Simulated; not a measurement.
# Y3, PBE: a self-consistent calculation at fixed positions

Program: an electronic-structure code (development build), plane waves with its own PAW datasets. The system is an isolated atom, molecule or cluster in a periodic box.

## Input

Lengths are in Å, energies in eV and positions fractional. Keys for the starting density, mixing and convergence are left out.

```yaml
crystal:
  lattice:
    - [11.687656, 0.0, 0.0]
    - [0.0, 12.244034, 0.0]
    - [0.0, 0.0, 14.65415]
  atoms:
    - { symbol: "Y", position: [0.581295285, 0.399678465, 0.545311628] }
    - { symbol: "Y", position: [0.498388669, 0.52000446, 0.333944781] }
    - { symbol: "Y", position: [0.418704715, 0.600321535, 0.666055219] }
kpoints:
  mp_grid: { grid: [1, 1, 1], shift: [0.0, 0.0, 0.0] }
magnetization:
  spin_polarized: false
scf:
  occupations: { method: fermi_dirac }
  lower_state_search: "off"
hamiltonian:
  pseudopotentials: { kind: paw }
  xc: pbe
total_charge: 1
basis:
  ecutwfc: 420
```

## Result

- Free energy: -11533.1607 eV per cell, -3844.3869 eV per atom (its zero depends on the PAW datasets)
- Energy extrapolated to zero smearing: -11532.9023 eV per cell
- Valence electrons: 32
- k-points at the start of the run: 1
- Spin: not polarised

Electrons near each atom are the smooth valence density's integral over a sphere (radii in Å: Y 1.40). The spheres may overlap, only waves up to 11 Å⁻¹ are summed, and the values aren't ionic charges.

| Atom | Electrons |
|---|---|
| Y 1 | 8.69 |
| Y 2 | 8.65 |
| Y 3 | 8.65 |

Long-wave Fourier components of the smooth valence density, as its integral over the cell times exp(-iG·r), in electrons:

| h k l | d, Å | Re | Im |
|---|---|---|---|
| 0 0 1 | 14.654 | -20.4 | 2.86 |
| 0 1 0 | 12.244 | -26.4 | 1.23 |
| 1 0 0 | 11.688 | -27.6 | -0.08 |
| 0 1 1 | 9.396 | 14.3 | 1.15 |
| 0 1 -1 | 9.396 | 18.9 | 2.65 |
| 1 0 1 | 9.137 | 20.1 | -3.41 |
| 1 0 -1 | 9.137 | 14.8 | -0.67 |
| 1 1 0 | 8.454 | 28.4 | -1.08 |
| 1 -1 0 | 8.454 | 17.7 | 1.19 |
| 0 0 2 | 7.327 | -0.84 | -4.77 |
| 1 1 1 | 7.323 | -18.4 | 2.61 |
| 1 1 -1 | 7.323 | -17.9 | -2.50 |
| 1 -1 1 | 7.323 | -14.4 | -0.09 |
| 1 -1 -1 | 7.323 | -6.85 | 6.28 |

This state isn't known to be the ground state.
